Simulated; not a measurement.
# Ta2Te8, r2SCAN: a self-consistent calculation at fixed positions

Program: an electronic-structure code (development build), plane waves with its own PAW datasets. The cell matches entry 1534271 of the Crystallography Open Database, at 1.040 times its volume per atom.

## Input

Lengths are in Å, energies in eV and positions fractional. Keys for the starting density, mixing and convergence are left out.

```yaml
crystal:
  lattice:
    - [6.59857334, 0.0, 0.0]
    - [0.0, 6.59857334, 0.0]
    - [0.0, 0.0, 6.89740342]
  atoms:
    - { symbol: Ta, position: [0.0, 0.0, 0.2245] }
    - { symbol: Ta, position: [0.0, 0.0, 0.7245] }
    - { symbol: Te, position: [0.144, 0.328, 0.0] }
    - { symbol: Te, position: [0.672, 0.144, 0.0] }
    - { symbol: Te, position: [0.856, 0.672, 0.0] }
    - { symbol: Te, position: [0.328, 0.856, 0.0] }
    - { symbol: Te, position: [0.856, 0.328, 0.5] }
    - { symbol: Te, position: [0.328, 0.144, 0.5] }
    - { symbol: Te, position: [0.144, 0.672, 0.5] }
    - { symbol: Te, position: [0.672, 0.856, 0.5] }
kpoints:
  mp_grid: { grid: [3, 3, 3], shift: [0.0, 0.0, 0.5] }
magnetization:
  spin_polarized: false
scf:
  occupations: { method: fermi_dirac, width: 0.0187 }
  lower_state_search: "off"
hamiltonian:
  pseudopotentials: { kind: paw }
  xc: r2scan
basis:
  ecutwfc: 500
```

## Result

- Free energy: -75849.5697 eV per cell, -7584.9570 eV per atom (its zero depends on the PAW datasets)
- Energy extrapolated to zero smearing: -75849.5643 eV per cell
- Valence electrons: 154
- k-points at the start of the run: 6
- Spin: not polarised

Electrons near each atom are the smooth valence density's integral over a sphere (radii in Å: Ta 1.40, Te 1.40). The spheres may overlap, only waves up to 11 Å⁻¹ are summed, and the values aren't ionic charges.

| Atom | Electrons |
|---|---|
| Ta 1 | 11.04 |
| Ta 2 | 11.04 |
| Te 3 | 14.09 |
| Te 4 | 14.09 |
| Te 5 | 14.09 |
| Te 6 | 14.09 |
| Te 7 | 14.09 |
| Te 8 | 14.09 |
| Te 9 | 14.09 |
| Te 10 | 14.09 |

Long-wave Fourier components of the smooth valence density, as the integral over the cell of the density times exp(-iG·r), in electrons:

| h k l | d, Å | Re | Im |
|---|---|---|---|
| 0 1 0 | 6.599 | 30.3 | 0.00 |
| 1 0 0 | 6.599 | 30.3 | 0.00 |
| 1 1 0 | 4.666 | -9.91 | 0.00 |
| 1 -1 0 | 4.666 | -9.91 | 0.00 |
| 0 0 2 | 3.449 | 69.1 | -4.84 |
| 0 2 0 | 3.299 | -17.8 | 0.00 |
| 2 0 0 | 3.299 | -17.8 | 0.00 |
| 0 1 2 | 3.056 | -7.06 | -4.28 |
| 0 1 -2 | 3.056 | -7.06 | 4.28 |
| 1 0 2 | 3.056 | -7.06 | -4.28 |
| 1 0 -2 | 3.056 | -7.06 | 4.28 |
| 1 2 0 | 2.951 | 3.95 | 0.00 |
| 1 -2 0 | 2.951 | 3.95 | 0.00 |
| 2 1 0 | 2.951 | 3.95 | 0.00 |

This state isn't known to be the ground state.
